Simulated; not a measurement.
# Rb2Ti2O4F, r2SCAN: a self-consistent calculation at fixed positions

Program: an electronic-structure code (development build), plane waves with its own PAW datasets. The cell is a crystal's, with a point defect. It was generated, and needn't be a real material.

## Input

Lengths are in Å, energies in eV and positions fractional. Keys for the starting density, mixing and convergence are left out.

```yaml
crystal:
  lattice:
    - [0.031551, 3.734024, -0.011444]
    - [5.674526, -1.820171, -0.105632]
    - [1.392932, 0.031015, -6.972247]
  atoms:
    - { symbol: Rb, position: [0.603677, 0.213557, 0.172702] }
    - { symbol: Rb, position: [0.425628, 0.796696, 0.84241] }
    - { symbol: Ti, position: [0.883635, 0.698659, 0.415284] }
    - { symbol: Ti, position: [0.121403, 0.287642, 0.574753] }
    - { symbol: O, position: [0.645572, 0.334326, 0.498701] }
    - { symbol: O, position: [0.321075, 0.653132, 0.482641] }
    - { symbol: O, position: [0.009934, 0.003398, 0.499843] }
    - { symbol: O, position: [0.891888, 0.759532, 0.155304] }
    - { symbol: F, position: [0.144222, 0.250016, 0.832538] }
kpoints:
  mp_grid: { grid: [5, 3, 3], shift: [0.0, 0.0, 0.0] }
magnetization:
  spin_polarized: false
scf:
  occupations: { method: cold, width: 0.0158 }
  lower_state_search: "off"
hamiltonian:
  pseudopotentials: { kind: paw }
  xc: r2scan
basis:
  ecutwfc: 500
```

## Result

- Free energy: -14660.3802 eV per cell, -1628.9311 eV per atom (its zero depends on the PAW datasets)
- Energy extrapolated to zero smearing: -14660.3803 eV per cell
- Valence electrons: 73
- k-points at the start of the run: 23
- Spin: not polarised

Electrons near each atom are the smooth valence density's integral over a sphere (radii in Å: Rb 1.40, Ti 1.40, O 0.95, F 0.96). The spheres may overlap, only waves up to 11 Å⁻¹ are summed, and the values aren't ionic charges.

| Atom | Electrons |
|---|---|
| Rb 1 | 7.50 |
| Rb 2 | 7.48 |
| Ti 3 | 12.20 |
| Ti 4 | 12.27 |
| O 5 | 5.82 |
| O 6 | 5.84 |
| O 7 | 5.77 |
| O 8 | 5.66 |
| F 9 | 6.77 |

Long-wave Fourier components of the smooth valence density, as its integral over the cell times exp(-iG·r), in electrons:

| h k l | d, Å | Re | Im |
|---|---|---|---|
| 0 0 1 | 6.944 | -21.7 | -0.70 |
| 0 1 0 | 5.558 | -1.89 | -1.51 |
| 0 1 1 | 4.881 | 15.7 | 2.15 |
| 0 1 -1 | 3.945 | -2.77 | 0.34 |
| 1 0 0 | 3.556 | 10.6 | -1.77 |
| 1 -1 0 | 3.523 | 8.54 | -0.54 |
| 0 0 2 | 3.472 | 13.9 | 2.44 |
| 0 1 2 | 3.278 | -15.3 | -0.65 |
| 1 0 1 | 3.264 | 5.54 | 0.39 |
| 1 -1 -1 | 3.225 | 11.6 | -1.34 |
| 1 0 -1 | 3.074 | -23.8 | 1.02 |
| 1 -1 1 | 3.065 | -22.4 | 2.92 |
| 0 2 1 | 2.796 | -5.90 | 1.38 |
| 0 2 0 | 2.779 | -26.8 | -0.54 |

This state isn't known to be the ground state.
